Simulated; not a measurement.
# N2OH4, PBE: a self-consistent calculation at fixed positions

Program: an electronic-structure code (development build), plane waves with its own PAW datasets. The system is an isolated atom, molecule or cluster in a periodic box.

## Input

Lengths are in Å, energies in eV and positions fractional. Keys for the starting density, mixing and convergence are left out.

```yaml
crystal:
  lattice:
    - [10.01451, 0.0, 0.0]
    - [0.0, 12.217626, 0.0]
    - [0.0, 0.0, 11.847596]
  atoms:
    - { symbol: "N", position: [0.44945824, 0.556532299, 0.539829201] }
    - { symbol: O, position: [0.552938617, 0.493541451, 0.518424141] }
    - { symbol: "N", position: [0.515157807, 0.407939286, 0.445291515] }
    - { symbol: H, position: [0.450107329, 0.578886028, 0.622108921] }
    - { symbol: H, position: [0.476240864, 0.63355393, 0.498300064] }
    - { symbol: H, position: [0.46072682, 0.427736639, 0.377891079] }
    - { symbol: H, position: [0.447061383, 0.36644607, 0.499971727] }
kpoints:
  mp_grid: { grid: [1, 1, 1], shift: [0.0, 0.0, 0.0] }
magnetization:
  spin_polarized: false
scf:
  occupations: { method: fermi_dirac }
  lower_state_search: "off"
hamiltonian:
  pseudopotentials: { kind: paw }
  xc: pbe
basis:
  ecutwfc: 420
```

## Result

- Free energy: -1395.6201 eV per cell, -199.3743 eV per atom (its zero depends on the PAW datasets)
- Energy extrapolated to zero smearing: -1395.6201 eV per cell
- Valence electrons: 20
- k-points at the start of the run: 1
- Spin: not polarised

Electrons near each atom are the smooth valence density's integral over a sphere (radii in Å: N 1.02, O 0.95, H 0.66). The spheres may overlap, only waves up to 11 Å⁻¹ are summed, and the values aren't ionic charges.

| Atom | Electrons |
|---|---|
| N 1 | 5.67 |
| O 2 | 6.07 |
| N 3 | 5.46 |
| H 4 | 0.98 |
| H 5 | 0.85 |
| H 6 | 1.00 |
| H 7 | 0.89 |

Long-wave Fourier components of the smooth valence density, as its integral over the cell times exp(-iG·r), in electrons:

| h k l | d, Å | Re | Im |
|---|---|---|---|
| 0 1 0 | 12.218 | -17.6 | -1.28 |
| 0 0 1 | 11.848 | -18.5 | 0.20 |
| 1 0 0 | 10.014 | -18.4 | 0.05 |
| 0 1 1 | 8.505 | 14.5 | 0.73 |
| 0 1 -1 | 8.505 | 18.1 | 1.54 |
| 1 1 0 | 7.745 | 17.0 | 1.06 |
| 1 -1 0 | 7.745 | 15.3 | -1.47 |
| 1 0 1 | 7.648 | 17.4 | -0.25 |
| 1 0 -1 | 7.648 | 16.7 | -0.06 |
| 1 1 1 | 6.483 | -14.4 | -0.37 |
| 1 1 -1 | 6.483 | -17.2 | -1.27 |
| 1 -1 1 | 6.483 | -16.2 | 1.57 |
| 1 -1 -1 | 6.483 | -12.2 | 1.29 |
| 0 2 0 | 6.109 | 11.7 | 1.68 |

This state isn't known to be the ground state.
